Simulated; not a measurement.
# Br3HLi6, PBE: a self-consistent calculation at fixed positions

Program: an electronic-structure code (development build), plane waves with its own PAW datasets. The cell is a known structure type with other elements put in, then strained and with its atoms displaced. It was generated, and needn't be a real material.

## Input

Lengths are in Å, energies in eV and positions fractional. Keys for the starting density, mixing and convergence are left out.

```yaml
crystal:
  lattice:
    - [0.016009, 4.0823, 4.363435]
    - [4.346704, -0.106371, 4.485815]
    - [4.375692, 4.233668, -0.135359]
  atoms:
    - { symbol: Br, position: [0.998303, 0.999566, 0.999996] }
    - { symbol: Br, position: [0.7608, 0.75007, 0.750369] }
    - { symbol: Br, position: [0.259269, 0.232947, 0.256782] }
    - { symbol: H, position: [0.502475, 0.495794, 0.503973] }
    - { symbol: Li, position: [0.31379, 0.683575, 0.317096] }
    - { symbol: Li, position: [0.319077, 0.679311, 0.685345] }
    - { symbol: Li, position: [0.686126, 0.312989, 0.685099] }
    - { symbol: Li, position: [0.674203, 0.319882, 0.323893] }
    - { symbol: Li, position: [0.315755, 0.317858, 0.674293] }
    - { symbol: Li, position: [0.677119, 0.694138, 0.315835] }
kpoints:
  mp_grid: { grid: [4, 4, 4], shift: [0.5, 0.5, 0.0] }
magnetization:
  spin_polarized: false
scf:
  occupations: { method: fermi_dirac }
  lower_state_search: "off"
hamiltonian:
  pseudopotentials: { kind: paw }
  xc: pbe
basis:
  ecutwfc: 420
```

## Result

- Free energy: -9596.9227 eV per cell, -959.6923 eV per atom (its zero depends on the PAW datasets)
- Energy extrapolated to zero smearing: -9596.8719 eV per cell
- Valence electrons: 40
- k-points at the start of the run: 32
- Spin: not polarised

Electrons near each atom are the smooth valence density's integral over a sphere (radii in Å: Br 1.40, H 0.66, Li 1.40). The spheres may overlap, only waves up to 11 Å⁻¹ are summed, and the values aren't ionic charges.

| Atom | Electrons |
|---|---|
| Br 1 | 6.13 |
| Br 2 | 6.00 |
| Br 3 | 6.00 |
| H 4 | 0.82 |
| Li 5 | 2.99 |
| Li 6 | 2.94 |
| Li 7 | 3.02 |
| Li 8 | 2.98 |
| Li 9 | 2.90 |
| Li 10 | 2.85 |

Long-wave Fourier components of the smooth valence density, as its integral over the cell times exp(-iG·r), in electrons:

| h k l | d, Å | Re | Im |
|---|---|---|---|
| 0 0 1 | 5.141 | -1.86 | 0.03 |
| 0 1 0 | 5.095 | -0.88 | 0.06 |
| 1 1 1 | 4.933 | -1.76 | 0.06 |
| 1 0 0 | 4.907 | -1.68 | -0.02 |
| 1 1 0 | 4.486 | 2.21 | 0.37 |
| 0 1 1 | 4.353 | 2.40 | -0.20 |
| 1 0 1 | 4.206 | 2.22 | 1.00 |
| 0 1 -1 | 3.163 | 8.93 | 0.77 |
| 1 0 -1 | 3.128 | 9.17 | -0.28 |
| 1 2 1 | 3.120 | 8.74 | 0.32 |
| 1 1 2 | 3.040 | 8.42 | -0.05 |
| 1 -1 0 | 3.009 | 8.32 | -0.48 |
| 2 1 1 | 2.981 | 8.02 | -0.53 |
| 1 1 -1 | 2.732 | 2.39 | -0.26 |

This state isn't known to be the ground state.
